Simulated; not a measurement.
# Rb2I6Sc2, a composed functional: a self-consistent calculation at fixed positions

Program: an electronic-structure code (development build), plane waves with its own PAW datasets. The cell is a known structure type with other elements put in, at an estimated volume. It was generated, and needn't be a real material.

## Input

Lengths are in Å, energies in eV and positions fractional. Keys for the starting density, mixing and convergence are left out.

```yaml
crystal:
  lattice:
    - [4.145756, 7.18066, 0.0]
    - [-4.145756, 7.18066, 0.0]
    - [0.0, 0.0, 6.913676]
  atoms:
    - { symbol: Rb, position: [0.3333, 0.3334, 0.25] }
    - { symbol: Rb, position: [0.6666, 0.6667, 0.75] }
    - { symbol: I, position: [0.169, 0.662, 0.75] }
    - { symbol: I, position: [0.338, 0.831, 0.25] }
    - { symbol: I, position: [0.169, 0.169, 0.75] }
    - { symbol: I, position: [0.831, 0.338, 0.25] }
    - { symbol: I, position: [0.662, 0.169, 0.75] }
    - { symbol: I, position: [0.831, 0.831, 0.25] }
    - { symbol: Sc, position: [0.0, 0.0, 0.0] }
    - { symbol: Sc, position: [0.0, 0.0, 0.5] }
kpoints:
  mp_grid: { grid: [2, 2, 2], shift: [0, 0, 0] }
magnetization:
  spin_polarized: false
scf:
  occupations: { method: fermi_dirac, width: 0.0455 }
hamiltonian:
  pseudopotentials: { kind: paw }
  xc:
    exchange: hjs_pbesol
    correlation: pbesol
    exx: { coeff: 0.302, omega: 0.163 }
basis:
  ecutwfc: 420
```

## Result

The hybrid ran on the mesh above. Its free energy and density were then corrected to a 3×3×3 mesh, by adding the change that a PBEsol run showed between the two meshes.

- Free energy: -55513.4774 eV per cell, -5551.3477 eV per atom (its zero depends on the PAW datasets)
- Valence electrons: 142
- k-points at the start of the run: 6
- Spin: not polarised

Electrons near each atom are the smooth valence density's integral over a sphere (radii in Å: Rb 1.40, I 1.40, Sc 1.40). The spheres may overlap, only waves up to 11 Å⁻¹ are summed, and the values aren't ionic charges.

| Atom | Electrons |
|---|---|
| Rb 1 | 7.42 |
| Rb 2 | 7.42 |
| I 3 | 15.15 |
| I 4 | 15.15 |
| I 5 | 15.15 |
| I 6 | 15.15 |
| I 7 | 15.15 |
| I 8 | 15.15 |
| Sc 9 | 9.40 |
| Sc 10 | 9.40 |

Long-wave Fourier components of the smooth valence density, as its integral over the cell times exp(-iG·r), in electrons:

| h k l | d, Å | Re | Im |
|---|---|---|---|
| 1 0 0 | 7.181 | 25.7 | 0.00 |
| 0 1 0 | 7.181 | 25.7 | 0.00 |
| 1 1 0 | 7.181 | 25.7 | 0.00 |
| 1 0 1 | 4.980 | 13.7 | 0.00 |
| 1 0 -1 | 4.980 | -13.7 | 0.00 |
| 0 1 1 | 4.980 | 13.7 | 0.00 |
| 0 1 -1 | 4.980 | -13.7 | 0.00 |
| 1 1 1 | 4.980 | -13.7 | 0.00 |
| 1 1 -1 | 4.980 | 13.7 | 0.00 |
| 1 -1 0 | 4.146 | 1.65 | 0.01 |
| 2 1 0 | 4.146 | 1.65 | 0.00 |
| 1 2 0 | 4.146 | 1.65 | 0.00 |
| 2 0 0 | 3.590 | -25.4 | 0.00 |
| 0 2 0 | 3.590 | -25.4 | 0.00 |

This state isn't known to be the ground state.
